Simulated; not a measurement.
# TiGaCo2, PBE with spin-orbit coupling: a self-consistent calculation at fixed positions

Program: an electronic-structure code (development build), plane waves with its own PAW datasets. The cell matches entry 1524094 of the Crystallography Open Database, at 1.008 times its volume per atom.

## Input

Lengths are in Å, energies in eV and positions fractional. Keys for the starting density, mixing and convergence are left out.

```yaml
crystal:
  lattice:
    - [0.0, 2.930044, 2.930044]
    - [2.930044, 0.0, 2.930044]
    - [2.930044, 2.930044, 0.0]
  atoms:
    - { symbol: Ti, position: [0.5, 0.5, 0.5] }
    - { symbol: Ga, position: [0.0, 0.0, 0.0] }
    - { symbol: Co, position: [0.25, 0.25, 0.25] }
    - { symbol: Co, position: [0.75, 0.75, 0.75] }
kpoints:
  mp_grid: { grid: [5, 5, 5], shift: [0.0, 0.0, 0.0] }
magnetization:
  noncollinear: true
  spin_orbit: true
scf:
  occupations: { method: fermi_dirac }
hamiltonian:
  pseudopotentials: { kind: paw_fr }
  xc: pbe
basis:
  ecutwfc: 420
```

## Result

- Free energy: -16537.6880 eV per cell, -4134.4220 eV per atom (its zero depends on the PAW datasets)
- Energy extrapolated to zero smearing: -16537.6244 eV per cell
- Valence electrons: 59
- k-points at the start of the run: 10
- Spin: spinor wavefunctions, with every site's spin moment under 0.01 μB

Electrons near each atom are the smooth valence density's integral over a sphere (radii in Å: Ti 1.40, Ga 1.40, Co 1.39). The spheres may overlap, only waves up to 11 Å⁻¹ are summed, and the values aren't ionic charges.

| Atom | Electrons |
|---|---|
| Ti 1 | 11.38 |
| Ga 2 | 12.62 |
| Co 3 | 17.04 |
| Co 4 | 17.04 |

Long-wave Fourier components of the smooth valence density, as its integral over the cell times exp(-iG·r), in electrons:

| h k l | d, Å | Re | Im |
|---|---|---|---|
| 0 0 1 | 3.383 | 1.70 | 0.00 |
| 0 1 0 | 3.383 | 1.70 | 0.00 |
| 1 0 0 | 3.383 | 1.70 | 0.00 |
| 1 1 1 | 3.383 | 1.70 | 0.00 |
| 0 1 1 | 2.930 | -8.82 | 0.00 |
| 1 0 1 | 2.930 | -8.82 | 0.00 |
| 1 1 0 | 2.930 | -8.82 | 0.00 |
| 0 1 -1 | 2.072 | 31.8 | 0.00 |
| 1 0 -1 | 2.072 | 31.8 | 0.00 |
| 1 1 2 | 2.072 | 31.8 | 0.00 |
| 1 2 1 | 2.072 | 31.8 | 0.00 |
| 1 -1 0 | 2.072 | 31.8 | 0.00 |
| 2 1 1 | 2.072 | 31.8 | 0.00 |
| 0 1 2 | 1.767 | 2.23 | 0.00 |

A later search on this cell and these settings reached a state 9.2 meV per atom lower, so the state above isn't the ground state.
